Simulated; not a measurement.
# Hg2S2GeLiAl, r2SCAN: a self-consistent calculation at fixed positions

Program: an electronic-structure code (development build), plane waves with its own PAW datasets. The cell is a stack of two films. It was generated, and needn't be a real material.

## Input

Lengths are in Å, energies in eV and positions fractional. Keys for the starting density, mixing and convergence are left out.

```yaml
crystal:
  lattice:
    - [4.21694, -0.048739, -0.032386]
    - [2.06626, 3.601055, 0.007917]
    - [-0.082017, 0.070504, 10.623155]
  atoms:
    - { symbol: Hg, position: [0.603507, 0.523123, 0.1049] }
    - { symbol: Hg, position: [0.919847, 0.84695, 0.420246] }
    - { symbol: S, position: [0.90424, 0.857521, 0.18005] }
    - { symbol: S, position: [0.284558, 0.174624, 0.494248] }
    - { symbol: Ge, position: [0.185566, 0.165394, 0.944813] }
    - { symbol: Li, position: [0.17913, 0.125828, 0.71412] }
    - { symbol: Al, position: [0.90778, 0.776406, 0.835218] }
kpoints:
  mp_grid: { grid: [5, 5, 2], shift: [0.0, 0.0, 0.0] }
magnetization:
  spin_polarized: false
scf:
  occupations: { method: fermi_dirac }
  lower_state_search: "off"
hamiltonian:
  pseudopotentials: { kind: paw }
  xc: r2scan
basis:
  ecutwfc: 500
```

## Result

- Free energy: -34515.1758 eV per cell, -4930.7394 eV per atom (its zero depends on the PAW datasets)
- Energy extrapolated to zero smearing: -34515.1330 eV per cell
- Valence electrons: 72
- k-points at the start of the run: 26
- Spin: not polarised

Electrons near each atom are the smooth valence density's integral over a sphere (radii in Å: Hg 1.40, S 1.32, Ge 1.40, Li 1.40, Al 1.40). The spheres may overlap, only waves up to 11 Å⁻¹ are summed, and the values aren't ionic charges.

| Atom | Electrons |
|---|---|
| Hg 1 | 18.62 |
| Hg 2 | 18.61 |
| S 3 | 5.37 |
| S 4 | 5.33 |
| Ge 5 | 12.95 |
| Li 6 | 2.83 |
| Al 7 | 1.91 |

Long-wave Fourier components of the smooth valence density, as its integral over the cell times exp(-iG·r), in electrons:

| h k l | d, Å | Re | Im |
|---|---|---|---|
| 0 0 1 | 10.621 | 8.47 | -16.6 |
| 0 0 2 | 5.311 | 21.5 | 3.02 |
| 1 0 0 | 3.681 | 9.17 | 2.90 |
| 0 1 0 | 3.624 | 4.72 | 3.52 |
| 1 1 0 | 3.608 | 1.00 | -3.21 |
| 0 0 3 | 3.541 | -7.43 | -18.8 |
| 1 0 -1 | 3.500 | -28.3 | -4.98 |
| 1 0 1 | 3.457 | 1.09 | -2.35 |
| 0 1 1 | 3.444 | -1.00 | -6.23 |
| 1 1 -1 | 3.423 | -3.72 | -15.0 |
| 0 1 -1 | 3.417 | -26.2 | -18.0 |
| 1 1 1 | 3.410 | 11.3 | -34.4 |
| 1 0 -2 | 3.054 | -4.96 | -23.8 |
| 0 1 2 | 3.012 | 2.69 | 16.4 |

This state isn't known to be the ground state.
